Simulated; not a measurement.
# Ba2H2O8, a composed functional: a self-consistent calculation at fixed positions

Program: an electronic-structure code (development build), plane waves with its own PAW datasets. The cell is a known structure type with other elements put in, at an estimated volume. It was generated, and needn't be a real material.

## Input

Lengths are in Å, energies in eV and positions fractional. Keys for the starting density, mixing and convergence are left out.

```yaml
crystal:
  lattice:
    - [0.0, 5.404394, 0.0]
    - [5.404394, 0.0, 0.0]
    - [2.702197, 2.702197, -6.207376]
  atoms:
    - { symbol: Ba, position: [0.875, 0.625, 0.75] }
    - { symbol: Ba, position: [0.125, 0.375, 0.25] }
    - { symbol: H, position: [0.375, 0.125, 0.75] }
    - { symbol: H, position: [0.625, 0.875, 0.25] }
    - { symbol: O, position: [0.18532, 0.27827, 0.90008] }
    - { symbol: O, position: [0.77827, 0.9146, 0.40008] }
    - { symbol: O, position: [0.4146, 0.82165, 0.90008] }
    - { symbol: O, position: [0.32165, 0.68532, 0.40008] }
    - { symbol: O, position: [0.81468, 0.72173, 0.09992] }
    - { symbol: O, position: [0.22173, 0.0854, 0.59992] }
    - { symbol: O, position: [0.5854, 0.17835, 0.09992] }
    - { symbol: O, position: [0.67835, 0.31468, 0.59992] }
kpoints:
  mp_grid: { grid: [4, 4, 3], shift: [0.5, 0.5, 0.5] }
magnetization:
  spin_polarized: false
scf:
  occupations: { method: methfessel_paxton, width: 0.0425 }
  lower_state_search: "off"
hamiltonian:
  pseudopotentials: { kind: paw }
  xc: { exchange: rpbe, correlation: lyp }
basis:
  ecutwfc: 420
```

## Result

- Free energy: -16477.5535 eV per cell, -1373.1295 eV per atom (its zero depends on the PAW datasets)
- Energy extrapolated to zero smearing: -16477.5536 eV per cell
- Valence electrons: 70
- k-points at the start of the run: 24
- Spin: not polarised

Electrons near each atom are the smooth valence density's integral over a sphere (radii in Å: Ba 1.40, H 0.66, O 0.95). The spheres may overlap, only waves up to 11 Å⁻¹ are summed, and the values aren't ionic charges.

| Atom | Electrons |
|---|---|
| Ba 1 | 7.38 |
| Ba 2 | 7.38 |
| H 3 | 0.41 |
| H 4 | 0.41 |
| O 5 | 5.27 |
| O 6 | 5.27 |
| O 7 | 5.27 |
| O 8 | 5.27 |
| O 9 | 5.27 |
| O 10 | 5.27 |
| O 11 | 5.27 |
| O 12 | 5.27 |

Long-wave Fourier components of the smooth valence density, as its integral over the cell times exp(-iG·r), in electrons:

| h k l | d, Å | Re | Im |
|---|---|---|---|
| 0 1 0 | 4.955 | -0.17 | 0.00 |
| 0 1 1 | 4.955 | -0.17 | 0.00 |
| 1 0 0 | 4.955 | 0.17 | 0.00 |
| 1 0 1 | 4.955 | -0.17 | 0.00 |
| 0 1 -1 | 3.286 | -4.68 | 0.00 |
| 1 0 -1 | 3.286 | -4.68 | 0.00 |
| 0 1 2 | 3.286 | -4.68 | 0.00 |
| 1 0 2 | 3.286 | 4.68 | 0.00 |
| 1 1 0 | 3.254 | -11.1 | 0.00 |
| 1 -1 1 | 3.254 | 11.1 | 0.00 |
| 1 -1 -1 | 3.254 | -11.1 | 0.00 |
| 1 1 2 | 3.254 | 11.1 | 0.00 |
| 0 0 2 | 3.104 | 2.82 | 0.00 |
| 0 2 1 | 2.702 | -6.98 | 0.00 |

This state isn't known to be the ground state.
